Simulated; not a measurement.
# FCe2Si4Al6, a composed functional: a self-consistent calculation at fixed positions

Program: an electronic-structure code (development build), plane waves with its own PAW datasets. The cell is a known structure type with other elements put in, then strained and with its atoms displaced. It was generated, and needn't be a real material.

## Input

Lengths are in Å, energies in eV and positions fractional. Keys for the starting density, mixing and convergence are left out.

```yaml
crystal:
  lattice:
    - [2.117016, 3.674336, 0.004627]
    - [-2.107295, 3.668724, -0.011996]
    - [0.06358, -2.46479, 17.000433]
  atoms:
    - { symbol: F, position: [0.005111, 0.007867, 0.003098] }
    - { symbol: Ce, position: [0.437888, 0.420345, 0.296327] }
    - { symbol: Ce, position: [0.59259, 0.549395, 0.696238] }
    - { symbol: Si, position: [0.116022, 0.150083, 0.410648] }
    - { symbol: Si, position: [0.878002, 0.847557, 0.593343] }
    - { symbol: Al, position: [0.708873, 0.666699, 0.048819] }
    - { symbol: Al, position: [0.291684, 0.324699, 0.953896] }
    - { symbol: Al, position: [0.808617, 0.813347, 0.443301] }
    - { symbol: Al, position: [0.171277, 0.176285, 0.558058] }
    - { symbol: Si, position: [0.780957, 0.715611, 0.19991] }
    - { symbol: Si, position: [0.257678, 0.245608, 0.800036] }
    - { symbol: Al, position: [0.054319, 0.054816, 0.152938] }
    - { symbol: Al, position: [0.926637, 0.978142, 0.843512] }
kpoints:
  mp_grid: { grid: [5, 5, 1], shift: [0.0, 0.0, 0.5] }
magnetization:
  spin_polarized: false
scf:
  occupations: { method: cold, width: 0.0719 }
  lower_state_search: standard
hamiltonian:
  pseudopotentials: { kind: paw }
  xc: { exchange: r2scan, correlation: pbesol }
basis:
  ecutwfc: 500
```

## Result

- Free energy: -19832.0918 eV per cell, -1525.5455 eV per atom (its zero depends on the PAW datasets)
- Energy extrapolated to zero smearing: -19832.0905 eV per cell
- Valence electrons: 65
- k-points at the start of the run: 13
- Spin: not polarised

Electrons near each atom are the smooth valence density's integral over a sphere (radii in Å: F 0.96, Ce 1.40, Si 1.40, Al 1.40). The spheres may overlap, only waves up to 11 Å⁻¹ are summed, and the values aren't ionic charges.

| Atom | Electrons |
|---|---|
| F 1 | 6.72 |
| Ce 2 | 9.33 |
| Ce 3 | 9.34 |
| Si 4 | 3.56 |
| Si 5 | 3.59 |
| Al 6 | 1.86 |
| Al 7 | 1.83 |
| Al 8 | 2.15 |
| Al 9 | 2.18 |
| Si 10 | 3.52 |
| Si 11 | 3.48 |
| Al 12 | 2.00 |
| Al 13 | 2.01 |

Long-wave Fourier components of the smooth valence density, as its integral over the cell times exp(-iG·r), in electrons:

| h k l | d, Å | Re | Im |
|---|---|---|---|
| 0 0 1 | 16.998 | -0.99 | -0.20 |
| 0 0 2 | 8.499 | -6.88 | -1.27 |
| 0 0 3 | 5.666 | 14.1 | 0.45 |
| 0 0 4 | 4.249 | 8.49 | -0.02 |
| 1 1 -1 | 3.663 | -2.66 | -0.06 |
| 1 0 0 | 3.658 | 0.30 | 1.03 |
| 0 1 0 | 3.646 | -1.65 | -1.57 |
| 1 1 0 | 3.633 | 8.28 | -0.72 |
| 1 0 -1 | 3.626 | 9.58 | -0.74 |
| 0 1 -1 | 3.624 | 8.87 | -0.28 |
| 1 1 -2 | 3.530 | 4.77 | -0.43 |
| 1 0 1 | 3.529 | 3.92 | -0.55 |
| 0 1 1 | 3.508 | 4.73 | -0.17 |
| 1 1 1 | 3.452 | 9.32 | -0.33 |

This state isn't known to be the ground state.
